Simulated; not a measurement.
# Bi2Fe2O6, r2SCAN: a self-consistent calculation at fixed positions

Program: an electronic-structure code (development build), plane waves with its own PAW datasets. The cell is a slab in vacuum. It was generated, and needn't be a real material.

## Input

Lengths are in Å, energies in eV and positions fractional. Keys for the starting density, mixing and convergence are left out.

```yaml
crystal:
  lattice:
    - [5.883887, 0.0, 0.0]
    - [-2.848259, 5.01361, 0.0]
    - [0.0, 0.0, 14.93925]
  atoms:
    - { symbol: Bi, position: [0.854573, 0.11938, 0.121284] }
    - { symbol: Bi, position: [0.23984, 0.817107, 0.281692] }
    - { symbol: Fe, position: [0.505124, 0.406548, 0.187193] }
    - { symbol: Fe, position: [0.129941, 0.754665, 0.033203] }
    - { symbol: O, position: [0.571538, 0.725633, 0.292639] }
    - { symbol: O, position: [0.60827, 0.228052, 0.250556] }
    - { symbol: O, position: [0.760059, 0.612821, 0.107417] }
    - { symbol: O, position: [0.21533, 0.571037, 0.123425] }
    - { symbol: O, position: [0.245366, 0.095994, 0.086855] }
    - { symbol: O, position: [0.103537, 0.178696, 0.26951] }
kpoints:
  mp_grid: { grid: [4, 4, 1], shift: [0.5, 0.5, 0.0] }
magnetization:
  spin_polarized: false
scf:
  occupations: { method: fermi_dirac, width: 0.0411 }
  lower_state_search: "off"
hamiltonian:
  pseudopotentials: { kind: paw }
  xc: r2scan
basis:
  ecutwfc: 500
```

## Result

- Free energy: -37190.4290 eV per cell, -3719.0429 eV per atom (its zero depends on the PAW datasets)
- Energy extrapolated to zero smearing: -37190.3907 eV per cell
- Valence electrons: 98
- k-points at the start of the run: 8
- Spin: not polarised

Electrons near each atom are the smooth valence density's integral over a sphere (radii in Å: Bi 1.40, Fe 1.40, O 0.95). The spheres may overlap, only waves up to 11 Å⁻¹ are summed, and the values aren't ionic charges.

| Atom | Electrons |
|---|---|
| Bi 1 | 12.41 |
| Bi 2 | 12.45 |
| Fe 3 | 16.15 |
| Fe 4 | 15.49 |
| O 5 | 5.42 |
| O 6 | 5.63 |
| O 7 | 5.56 |
| O 8 | 5.54 |
| O 9 | 5.55 |
| O 10 | 5.39 |

Long-wave Fourier components of the smooth valence density, as its integral over the cell times exp(-iG·r), in electrons:

| h k l | d, Å | Re | Im |
|---|---|---|---|
| 0 0 1 | 14.939 | 40.6 | -70.6 |
| 0 0 2 | 7.470 | -20.8 | -36.8 |
| 1 0 0 | 5.116 | 0.16 | -14.8 |
| 1 -1 0 | 5.033 | -2.10 | -12.9 |
| 0 1 0 | 5.014 | -0.58 | 6.57 |
| 0 0 3 | 4.980 | -3.04 | -2.20 |
| 1 0 1 | 4.840 | 3.54 | 3.12 |
| 1 0 -1 | 4.840 | 17.7 | -14.3 |
| 1 -1 1 | 4.770 | -8.02 | -12.5 |
| 1 -1 -1 | 4.770 | 3.03 | -5.93 |
| 0 1 1 | 4.753 | -4.26 | 5.79 |
| 0 1 -1 | 4.753 | 0.24 | 2.24 |
| 1 0 2 | 4.221 | 24.5 | -6.24 |
| 1 0 -2 | 4.221 | 17.9 | 0.69 |

This state isn't known to be the ground state.
